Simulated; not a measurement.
# In5Hg5, r2SCAN: a self-consistent calculation at fixed positions

Program: an electronic-structure code (development build), plane waves with its own PAW datasets. The cell is a slab in vacuum. It was generated, and needn't be a real material.

## Input

Lengths are in Å, energies in eV and positions fractional. Keys for the starting density, mixing and convergence are left out.

```yaml
crystal:
  lattice:
    - [4.756872, 0.0, 0.0]
    - [-1.186267, 3.466959, 0.0]
    - [0.0, 0.0, 24.175308]
  atoms:
    - { symbol: In, position: [0.401892, 0.814349, 0.093739] }
    - { symbol: In, position: [0.238669, 0.227929, 0.217963] }
    - { symbol: In, position: [0.101714, 0.629844, 0.342481] }
    - { symbol: In, position: [0.975545, 0.072165, 0.465296] }
    - { symbol: In, position: [0.843783, 0.480776, 0.587374] }
    - { symbol: Hg, position: [0.960054, 0.098145, 0.029939] }
    - { symbol: Hg, position: [0.807763, 0.514897, 0.157809] }
    - { symbol: Hg, position: [0.681139, 0.938765, 0.278749] }
    - { symbol: Hg, position: [0.536712, 0.371495, 0.402362] }
    - { symbol: Hg, position: [0.412559, 0.80308, 0.52605] }
kpoints:
  mp_grid: { grid: [4, 5, 1], shift: [0.0, 0.0, 0.0] }
magnetization:
  spin_polarized: false
scf:
  occupations: { method: fermi_dirac }
  lower_state_search: "off"
hamiltonian:
  pseudopotentials: { kind: paw }
  xc: r2scan
basis:
  ecutwfc: 500
```

## Result

- Free energy: -97197.4046 eV per cell, -9719.7405 eV per atom (its zero depends on the PAW datasets)
- Energy extrapolated to zero smearing: -97197.3322 eV per cell
- Valence electrons: 165
- k-points at the start of the run: 11
- Spin: not polarised

Electrons near each atom are the smooth valence density's integral over a sphere (radii in Å: In 1.40, Hg 1.40). The spheres may overlap, only waves up to 11 Å⁻¹ are summed, and the values aren't ionic charges.

| Atom | Electrons |
|---|---|
| In 1 | 11.37 |
| In 2 | 11.40 |
| In 3 | 11.39 |
| In 4 | 11.40 |
| In 5 | 11.31 |
| Hg 6 | 18.54 |
| Hg 7 | 18.63 |
| Hg 8 | 18.63 |
| Hg 9 | 18.63 |
| Hg 10 | 18.63 |

Long-wave Fourier components of the smooth valence density, as its integral over the cell times exp(-iG·r), in electrons:

| h k l | d, Å | Re | Im |
|---|---|---|---|
| 0 0 1 | 24.175 | -26.3 | -74.6 |
| 0 0 2 | 12.088 | 22.3 | -16.8 |
| 0 0 3 | 8.058 | -10.3 | -5.55 |
| 0 0 4 | 6.044 | 7.40 | -18.7 |
| 0 0 5 | 4.835 | 6.89 | 0.62 |
| 1 0 0 | 4.501 | 1.04 | 17.0 |
| 1 0 1 | 4.425 | 29.8 | 6.35 |
| 1 0 -1 | 4.425 | 11.2 | -0.78 |
| 1 0 2 | 4.218 | 11.2 | -17.7 |
| 1 0 -2 | 4.218 | -2.05 | 1.57 |
| 0 0 6 | 4.029 | -0.80 | -13.7 |
| 1 0 3 | 3.929 | 7.02 | 4.62 |
| 1 0 -3 | 3.929 | 18.4 | 4.35 |
| 1 0 4 | 3.610 | 4.97 | -7.62 |

This state isn't known to be the ground state.
